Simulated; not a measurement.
# Mg3IrCa, PBE: a self-consistent calculation at fixed positions

Program: an electronic-structure code (development build), plane waves with its own PAW datasets. The cell is disordered. It was generated, and needn't be a real material.

## Input

Lengths are in Å, energies in eV and positions fractional. Keys for the starting density, mixing and convergence are left out.

```yaml
crystal:
  lattice:
    - [4.475837, -0.442672, 0.357942]
    - [0.0385, 4.060077, -0.460347]
    - [-0.61405, 0.349444, 4.590013]
  atoms:
    - { symbol: Mg, position: [0.665171, 0.109879, 0.135909] }
    - { symbol: Mg, position: [0.431884, 0.510177, 0.423541] }
    - { symbol: Mg, position: [0.768115, 0.609734, 0.8632] }
    - { symbol: Ir, position: [0.956032, 0.720897, 0.379276] }
    - { symbol: Ca, position: [0.154388, 0.150704, 0.821522] }
kpoints:
  mp_grid: { grid: [4, 5, 4], shift: [0.0, 0.0, 0.0] }
magnetization:
  spin_polarized: false
scf:
  occupations: { method: fermi_dirac }
  lower_state_search: "off"
hamiltonian:
  pseudopotentials: { kind: paw }
  xc: pbe
basis:
  ecutwfc: 420
```

## Result

- Free energy: -19519.5962 eV per cell, -3903.9192 eV per atom (its zero depends on the PAW datasets)
- Energy extrapolated to zero smearing: -19519.5492 eV per cell
- Valence electrons: 57
- k-points at the start of the run: 42
- Spin: not polarised

Electrons near each atom are the smooth valence density's integral over a sphere (radii in Å: Mg 1.40, Ir 1.40, Ca 1.40). The spheres may overlap, only waves up to 11 Å⁻¹ are summed, and the values aren't ionic charges.

| Atom | Electrons |
|---|---|
| Mg 1 | 9.53 |
| Mg 2 | 9.56 |
| Mg 3 | 9.64 |
| Ir 4 | 16.24 |
| Ca 5 | 8.83 |

Long-wave Fourier components of the smooth valence density, as its integral over the cell times exp(-iG·r), in electrons:

| h k l | d, Å | Re | Im |
|---|---|---|---|
| 0 0 1 | 4.631 | -3.07 | -6.41 |
| 1 0 0 | 4.481 | 6.26 | 9.57 |
| 0 1 0 | 4.063 | -6.26 | 7.35 |
| 1 0 -1 | 3.329 | -6.55 | 4.97 |
| 1 -1 0 | 3.171 | 10.4 | -10.8 |
| 0 1 -1 | 3.123 | 4.71 | -9.22 |
| 1 0 1 | 3.122 | 2.24 | 9.78 |
| 0 1 1 | 2.990 | 13.3 | -10.3 |
| 1 1 0 | 2.871 | -3.44 | 7.99 |
| 1 -1 -1 | 2.630 | -6.98 | -7.46 |
| 1 -1 1 | 2.603 | -3.60 | 9.66 |
| 1 1 -1 | 2.523 | -24.2 | -1.85 |
| 1 1 1 | 2.365 | 11.6 | -13.3 |
| 0 0 2 | 2.316 | -0.52 | 15.6 |

This state isn't known to be the ground state.
